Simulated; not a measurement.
# Rh4Mn2Sn2, LDA: a self-consistent calculation at fixed positions

Program: an electronic-structure code (development build), plane waves with its own PAW datasets. The cell is strained, with displaced atoms. It was generated, and needn't be a real material.

## Input

Lengths are in Å, energies in eV and positions fractional. Keys for the starting density, mixing and convergence are left out.

```yaml
crystal:
  lattice:
    - [-2.999578, 0.091722, 3.238524]
    - [3.084151, -0.146765, 3.323097]
    - [-0.238487, 6.145166, -0.055043]
  atoms:
    - { symbol: Rh, position: [0.91188, 0.515996, 0.26834], spin: 1, spin_axis: [-0.03878, 0.99921, -0.00895] }
    - { symbol: Rh, position: [0.51896, 0.927922, 0.676845], spin: -1, spin_axis: [-0.03878, 0.99921, -0.00895] }
    - { symbol: Rh, position: [0.935044, 0.530934, 0.729238], spin: 1, spin_axis: [-0.03878, 0.99921, -0.00895] }
    - { symbol: Rh, position: [0.572843, 0.044803, 0.26767], spin: -1, spin_axis: [-0.03878, 0.99921, -0.00895] }
    - { symbol: Mn, position: [0.964435, 0.999138, 0.046781], spin: 4.5, spin_axis: [-0.03878, 0.99921, -0.00895] }
    - { symbol: Mn, position: [0.495398, 0.484481, 0.458614], spin: -4.5, spin_axis: [-0.03878, 0.99921, -0.00895] }
    - { symbol: Sn, position: [0.018346, 0.012019, 0.504538] }
    - { symbol: Sn, position: [0.466084, 0.463867, 0.968647] }
kpoints:
  mp_grid: { grid: [4, 4, 3], shift: [0.5, 0.5, 0.5] }
magnetization:
  noncollinear: true
  spin_orbit: false
scf:
  occupations: { method: fermi_dirac }
hamiltonian:
  pseudopotentials: { kind: paw }
  xc: lda
basis:
  ecutwfc: 420
```

## Result

- Free energy: -44554.6706 eV per cell, -5569.3338 eV per atom (its zero depends on the PAW datasets)
- Energy extrapolated to zero smearing: -44554.5785 eV per cell
- Valence electrons: 126
- k-points at the start of the run: 24
- Spin: spinor wavefunctions
- Total spin moment of the cell: about (0.0, 0.5, 0.0) μB

Electrons near each atom are the smooth valence density's integral over a sphere (radii in Å: Rh 1.40, Mn 1.40, Sn 1.40). The spheres may overlap, only waves up to 11 Å⁻¹ are summed, and the values aren't ionic charges. The spin moments are the program's own, under a smooth weight round each atom that overlaps its neighbours', so an atom can show some of a neighbour's spin and they needn't add up to the total.

| Atom | Electrons | Spin moment (x, y, z), μB |
|---|---|---|
| Rh 1 | 16.64 | 0.00, -0.03, 0.00 |
| Rh 2 | 16.63 | 0.00, -0.08, 0.00 |
| Rh 3 | 16.47 | 0.00, 0.01, 0.00 |
| Rh 4 | 16.87 | 0.00, 0.08, 0.00 |
| Mn 5 | 14.65 | -0.12, 3.16, -0.03 |
| Mn 6 | 15.19 | 0.10, -2.70, 0.02 |
| Sn 7 | 12.81 | 0.00, 0.00, 0.00 |
| Sn 8 | 12.42 | 0.00, -0.01, 0.00 |

Long-wave Fourier components of the smooth valence density, as its integral over the cell times exp(-iG·r), in electrons:

| h k l | d, Å | Re | Im |
|---|---|---|---|
| 0 0 1 | 6.130 | -12.5 | -6.19 |
| 0 1 0 | 4.513 | -1.31 | 1.87 |
| 1 0 0 | 4.398 | -1.80 | 19.2 |
| 0 1 -1 | 3.759 | 9.67 | 0.89 |
| 1 0 1 | 3.654 | 14.2 | -1.76 |
| 0 1 1 | 3.521 | -8.53 | -6.14 |
| 1 0 -1 | 3.499 | 0.79 | 0.28 |
| 1 1 0 | 3.280 | -2.87 | 2.44 |
| 0 0 2 | 3.065 | -4.61 | -4.53 |
| 1 -1 0 | 3.034 | -0.18 | -3.88 |
| 1 1 -1 | 2.911 | -1.57 | 13.2 |
| 1 1 1 | 2.873 | 14.6 | 1.48 |
| 1 -1 1 | 2.807 | 3.34 | 0.07 |
| 1 -1 -1 | 2.639 | 8.96 | 3.38 |

This state isn't known to be the ground state.
